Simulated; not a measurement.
# N2CH4, PBE: a self-consistent calculation at fixed positions

Program: an electronic-structure code (development build), plane waves with its own PAW datasets. The system is an isolated atom, molecule or cluster in a periodic box.

## Input

Lengths are in Å, energies in eV and positions fractional. Keys for the starting density, mixing and convergence are left out.

```yaml
crystal:
  lattice:
    - [12.849786, 0.0, 0.0]
    - [0.0, 11.069406, 0.0]
    - [0.0, 0.0, 12.599189]
  atoms:
    - { symbol: "N", position: [0.490032273, 0.523020017, 0.480013074] }
    - { symbol: C, position: [0.582119736, 0.505247599, 0.441351323] }
    - { symbol: "N", position: [0.445953572, 0.445982987, 0.553992944] }
    - { symbol: H, position: [0.61348292, 0.565142091, 0.382057836] }
    - { symbol: H, position: [0.625393059, 0.434857909, 0.471647398] }
    - { symbol: H, position: [0.492398798, 0.458921508, 0.617942164] }
    - { symbol: H, position: [0.374606941, 0.484314762, 0.574853893] }
kpoints:
  mp_grid: { grid: [1, 1, 1], shift: [0.0, 0.0, 0.0] }
magnetization:
  spin_polarized: false
scf:
  occupations: { method: fermi_dirac }
  lower_state_search: "off"
hamiltonian:
  pseudopotentials: { kind: paw }
  xc: pbe
basis:
  ecutwfc: 420
```

## Result

- Free energy: -1081.4200 eV per cell, -154.4886 eV per atom (its zero depends on the PAW datasets)
- Energy extrapolated to zero smearing: -1081.4200 eV per cell
- Valence electrons: 18
- k-points at the start of the run: 1
- Spin: not polarised

Electrons near each atom are the smooth valence density's integral over a sphere (radii in Å: N 1.02, C 1.06, H 0.66). The spheres may overlap, only waves up to 11 Å⁻¹ are summed, and the values aren't ionic charges.

| Atom | Electrons |
|---|---|
| N 1 | 5.46 |
| C 2 | 4.81 |
| N 3 | 5.53 |
| H 4 | 0.88 |
| H 5 | 0.95 |
| H 6 | 0.97 |
| H 7 | 0.92 |

Long-wave Fourier components of the smooth valence density, as its integral over the cell times exp(-iG·r), in electrons:

| h k l | d, Å | Re | Im |
|---|---|---|---|
| 1 0 0 | 12.850 | -16.0 | 0.50 |
| 0 0 1 | 12.599 | -16.4 | -0.23 |
| 0 1 0 | 11.069 | -16.8 | -1.13 |
| 1 0 1 | 8.996 | 16.5 | -0.32 |
| 1 0 -1 | 8.996 | 12.6 | -0.41 |
| 1 1 0 | 8.387 | 14.3 | 0.48 |
| 1 -1 0 | 8.387 | 15.5 | -1.47 |
| 0 1 1 | 8.316 | 16.3 | 1.31 |
| 0 1 -1 | 8.316 | 14.2 | 0.76 |
| 1 1 1 | 6.981 | -15.8 | -0.72 |
| 1 1 -1 | 6.981 | -10.4 | -0.30 |
| 1 -1 1 | 6.981 | -15.0 | 1.27 |
| 1 -1 -1 | 6.981 | -13.2 | 1.24 |
| 2 0 0 | 6.425 | 11.0 | -0.25 |

This state isn't known to be the ground state.
